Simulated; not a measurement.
# H3LuB2, r2SCAN with spin-orbit coupling: a self-consistent calculation at fixed positions

Program: an electronic-structure code (development build), plane waves with its own PAW datasets. The cell is a known structure type with other elements put in, then strained and with its atoms displaced. It was generated, and needn't be a real material.

## Input

Lengths are in Å, energies in eV and positions fractional. Keys for the starting density, mixing and convergence are left out.

```yaml
crystal:
  lattice:
    - [2.492908, 4.23114, -0.003522]
    - [-2.464497, 4.214738, 0.100933]
    - [-0.057922, 0.031186, 2.649039]
  atoms:
    - { symbol: H, position: [0.492357, 0.498255, 0.505465] }
    - { symbol: H, position: [0.487987, 0.000223, 0.52206] }
    - { symbol: H, position: [0.010815, 0.498623, 0.495259] }
    - { symbol: Lu, position: [0.002671, 0.000899, 0.989529] }
    - { symbol: B, position: [0.332151, 0.330815, 0.014175] }
    - { symbol: B, position: [0.65163, 0.683091, 0.009106] }
kpoints:
  mp_grid: { grid: [4, 4, 7], shift: [0.0, 0.5, 0.0] }
magnetization:
  noncollinear: true
  spin_orbit: true
scf:
  occupations: { method: fermi_dirac, width: 0.0927 }
hamiltonian:
  pseudopotentials: { kind: paw_fr }
  xc: r2scan
basis:
  ecutwfc: 500
```

## Result

- Free energy: -15071.5268 eV per cell, -2511.9211 eV per atom (its zero depends on the PAW datasets)
- Energy extrapolated to zero smearing: -15071.4854 eV per cell
- Valence electrons: 34
- k-points at the start of the run: 56
- Spin: spinor wavefunctions, with every site's spin moment under 0.01 μB

Electrons near each atom are the smooth valence density's integral over a sphere (radii in Å: H 0.66, Lu 1.40, B 1.15). The spheres may overlap, only waves up to 11 Å⁻¹ are summed, and the values aren't ionic charges.

| Atom | Electrons |
|---|---|
| H 1 | 0.54 |
| H 2 | 0.54 |
| H 3 | 0.53 |
| Lu 4 | 23.11 |
| B 5 | 2.32 |
| B 6 | 2.30 |

Long-wave Fourier components of the smooth valence density, as its integral over the cell times exp(-iG·r), in electrons:

| h k l | d, Å | Re | Im |
|---|---|---|---|
| 1 0 0 | 4.287 | 17.4 | -0.61 |
| 0 1 0 | 4.259 | 17.7 | -0.05 |
| 1 1 0 | 4.222 | 17.4 | -0.44 |
| 0 0 1 | 2.647 | 16.1 | 0.97 |
| 1 -1 0 | 2.477 | 16.3 | 0.00 |
| 2 1 0 | 2.455 | 16.1 | -0.41 |
| 1 2 0 | 2.439 | 16.1 | -0.59 |
| 0 1 1 | 2.299 | 14.0 | 1.00 |
| 1 0 -1 | 2.278 | 13.8 | -1.06 |
| 1 1 1 | 2.267 | 13.8 | 0.59 |
| 1 0 1 | 2.227 | 13.6 | 0.67 |
| 1 1 -1 | 2.219 | 13.5 | -1.25 |
| 0 1 -1 | 2.200 | 13.6 | -1.04 |
| 2 0 0 | 2.143 | 14.3 | -0.44 |

A later search on this cell and these settings reached a state 1.3 meV per atom lower, so the state above isn't the ground state.
